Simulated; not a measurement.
# AuCrB2, PBE: a self-consistent calculation at fixed positions

Program: an electronic-structure code (development build), plane waves with its own PAW datasets. The cell is a known structure type with other elements put in, then strained and with its atoms displaced. It was generated, and needn't be a real material.

## Input

Lengths are in Å, energies in eV and positions fractional. Keys for the starting density, mixing and convergence are left out.

```yaml
crystal:
  lattice:
    - [1.478654, 2.539358, -0.01851]
    - [-1.469402, 2.534016, -0.013416]
    - [-1.482951, 0.805019, 6.011183]
  atoms:
    - { symbol: Au, position: [0.833742, 0.363411, 0.485635] }
    - { symbol: Cr, position: [0.338379, 0.33488, 0.005397] }
    - { symbol: B, position: [0.946316, 0.125044, 0.812344] }
    - { symbol: B, position: [0.770692, 0.50791, 0.193427] }
kpoints:
  mp_grid: { grid: [7, 7, 3], shift: [0.5, 0.0, 0.0] }
magnetization:
  spin_polarized: false
scf:
  occupations: { method: fermi_dirac }
  lower_state_search: "off"
hamiltonian:
  pseudopotentials: { kind: paw }
  xc: pbe
basis:
  ecutwfc: 420
```

## Result

- Free energy: -16834.0045 eV per cell, -4208.5011 eV per atom (its zero depends on the PAW datasets)
- Energy extrapolated to zero smearing: -16833.9554 eV per cell
- Valence electrons: 39
- k-points at the start of the run: 74
- Spin: not polarised

Electrons near each atom are the smooth valence density's integral over a sphere (radii in Å: Au 1.40, Cr 1.40, B 1.15). The spheres may overlap, only waves up to 11 Å⁻¹ are summed, and the values aren't ionic charges.

| Atom | Electrons |
|---|---|
| Au 1 | 18.40 |
| Cr 2 | 14.30 |
| B 3 | 3.11 |
| B 4 | 3.67 |

Long-wave Fourier components of the smooth valence density, as its integral over the cell times exp(-iG·r), in electrons:

| h k l | d, Å | Re | Im |
|---|---|---|---|
| 0 0 1 | 6.014 | -2.25 | -1.95 |
| 0 0 2 | 3.007 | 18.8 | 1.54 |
| 1 0 0 | 2.525 | 1.63 | 2.74 |
| 0 1 1 | 2.519 | 1.82 | 2.32 |
| 1 1 0 | 2.516 | 0.05 | -3.32 |
| 1 0 -1 | 2.462 | -9.72 | -15.0 |
| 0 1 0 | 2.451 | -10.6 | -14.6 |
| 1 1 1 | 2.434 | -7.55 | 16.1 |
| 1 1 -1 | 2.223 | -4.99 | 13.4 |
| 0 1 2 | 2.213 | -7.71 | -12.0 |
| 1 0 1 | 2.213 | -6.75 | -12.7 |
| 1 0 -2 | 2.093 | 1.03 | -1.25 |
| 0 1 -1 | 2.083 | 1.69 | -1.89 |
| 1 1 2 | 2.063 | 0.48 | 0.78 |

This state isn't known to be the ground state.
